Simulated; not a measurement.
# Ge4Hf2, PBE: a self-consistent calculation at fixed positions

Program: an electronic-structure code (development build), plane waves with its own PAW datasets. The cell is a known structure type with other elements put in, then strained and with its atoms displaced. It was generated, and needn't be a real material.

## Input

Lengths are in Å, energies in eV and positions fractional. Keys for the starting density, mixing and convergence are left out.

```yaml
crystal:
  lattice:
    - [3.782517, 2.0e-05, 0.015806]
    - [1.891219, -7.524821, 0.009996]
    - [-0.015672, 0.001046, -3.738246]
  atoms:
    - { symbol: Ge, position: [0.430398, 0.126478, 0.674042] }
    - { symbol: Ge, position: [0.522136, 0.903183, 0.169562] }
    - { symbol: Hf, position: [0.972951, 0.846786, 0.714622] }
    - { symbol: Hf, position: [0.856616, 0.222147, 0.251442] }
    - { symbol: Ge, position: [0.745217, 0.467725, 0.726525] }
    - { symbol: Ge, position: [0.26199, 0.444743, 0.221492] }
kpoints:
  mp_grid: { grid: [5, 3, 5], shift: [0.0, 0.5, 0.0] }
magnetization:
  spin_polarized: false
scf:
  occupations: { method: fermi_dirac }
  lower_state_search: "off"
hamiltonian:
  pseudopotentials: { kind: paw }
  xc: pbe
basis:
  ecutwfc: 420
```

## Result

- Free energy: -48622.1853 eV per cell, -8103.6976 eV per atom (its zero depends on the PAW datasets)
- Energy extrapolated to zero smearing: -48622.1533 eV per cell
- Valence electrons: 108
- k-points at the start of the run: 38
- Spin: not polarised

Electrons near each atom are the smooth valence density's integral over a sphere (radii in Å: Ge 1.40, Hf 1.40). The spheres may overlap, only waves up to 11 Å⁻¹ are summed, and the values aren't ionic charges.

| Atom | Electrons |
|---|---|
| Ge 1 | 13.50 |
| Ge 2 | 13.46 |
| Hf 3 | 24.13 |
| Hf 4 | 24.50 |
| Ge 5 | 13.16 |
| Ge 6 | 13.25 |

Long-wave Fourier components of the smooth valence density, as its integral over the cell times exp(-iG·r), in electrons:

| h k l | d, Å | Re | Im |
|---|---|---|---|
| 0 1 0 | 7.525 | 12.8 | -12.9 |
| 0 2 0 | 3.762 | -3.66 | 22.3 |
| 0 0 1 | 3.738 | -3.94 | -0.42 |
| 1 0 0 | 3.668 | 9.89 | 15.8 |
| 1 1 0 | 3.668 | 5.46 | 7.14 |
| 0 1 -1 | 3.349 | 21.1 | -2.96 |
| 0 1 1 | 3.347 | -24.8 | 8.54 |
| 1 -1 0 | 3.020 | -7.35 | -2.53 |
| 1 2 0 | 3.020 | -21.3 | -0.27 |
| 0 2 -1 | 2.652 | 5.41 | -2.62 |
| 0 2 1 | 2.651 | 0.51 | 13.7 |
| 1 1 -1 | 2.629 | 8.31 | -0.13 |
| 1 0 -1 | 2.629 | -0.79 | -7.50 |
| 1 0 1 | 2.608 | -7.50 | 4.95 |

This state isn't known to be the ground state.
